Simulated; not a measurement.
# Ti2H4Re, PBEsol: a self-consistent calculation at fixed positions

Program: an electronic-structure code (development build), plane waves with its own PAW datasets. The cell is a crystal's, with a point defect. It was generated, and needn't be a real material.

## Input

Lengths are in Å, energies in eV and positions fractional. Keys for the starting density, mixing and convergence are left out.

```yaml
crystal:
  lattice:
    - [-2.3638, 0.030155, 2.377808]
    - [2.371876, -0.018038, 2.385885]
    - [-0.048193, 4.724526, 0.012117]
  atoms:
    - { symbol: Ti, position: [0.022078, 0.93659, 0.993749] }
    - { symbol: Ti, position: [0.458821, 0.491925, 0.496577] }
    - { symbol: H, position: [0.029869, 0.507843, 0.251885] }
    - { symbol: H, position: [0.502526, 0.98505, 0.751821] }
    - { symbol: H, position: [0.009608, 0.49074, 0.769866] }
    - { symbol: H, position: [0.527608, 0.033005, 0.245324] }
    - { symbol: Re, position: [0.949097, 0.917196, 0.505674] }
kpoints:
  mp_grid: { grid: [5, 5, 4], shift: [0.0, 0.0, 0.5] }
magnetization:
  spin_polarized: false
scf:
  occupations: { method: methfessel_paxton, width: 0.0819 }
  lower_state_search: "off"
hamiltonian:
  pseudopotentials: { kind: paw }
  xc: pbesol
basis:
  ecutwfc: 420
```

## Result

- Free energy: -15744.7621 eV per cell, -2249.2517 eV per atom (its zero depends on the PAW datasets)
- Energy extrapolated to zero smearing: -15744.7618 eV per cell
- Valence electrons: 43
- k-points at the start of the run: 50
- Spin: not polarised

Electrons near each atom are the smooth valence density's integral over a sphere (radii in Å: Ti 1.40, H 0.66, Re 1.40). The spheres may overlap, only waves up to 11 Å⁻¹ are summed, and the values aren't ionic charges.

| Atom | Electrons |
|---|---|
| Ti 1 | 11.54 |
| Ti 2 | 12.24 |
| H 3 | 0.73 |
| H 4 | 0.70 |
| H 5 | 0.71 |
| H 6 | 0.69 |
| Re 7 | 14.85 |

Long-wave Fourier components of the smooth valence density, as its integral over the cell times exp(-iG·r), in electrons:

| h k l | d, Å | Re | Im |
|---|---|---|---|
| 0 0 1 | 4.724 | -11.6 | 0.58 |
| 0 1 0 | 3.364 | 7.40 | 7.34 |
| 1 0 0 | 3.352 | 9.00 | -0.29 |
| 1 0 1 | 2.757 | 6.18 | -0.89 |
| 0 1 -1 | 2.754 | 6.91 | -1.50 |
| 0 1 1 | 2.726 | 6.13 | -0.18 |
| 1 0 -1 | 2.711 | 6.25 | -2.19 |
| 1 1 0 | 2.382 | 13.5 | 8.34 |
| 1 -1 0 | 2.368 | 14.8 | -2.89 |
| 0 0 2 | 2.362 | 15.9 | 0.42 |
| 1 -1 1 | 2.134 | -5.62 | -2.47 |
| 1 1 1 | 2.131 | -3.20 | -3.88 |
| 1 1 -1 | 2.122 | -3.51 | -4.19 |
| 1 -1 -1 | 2.099 | -5.68 | -2.95 |

This state isn't known to be the ground state.
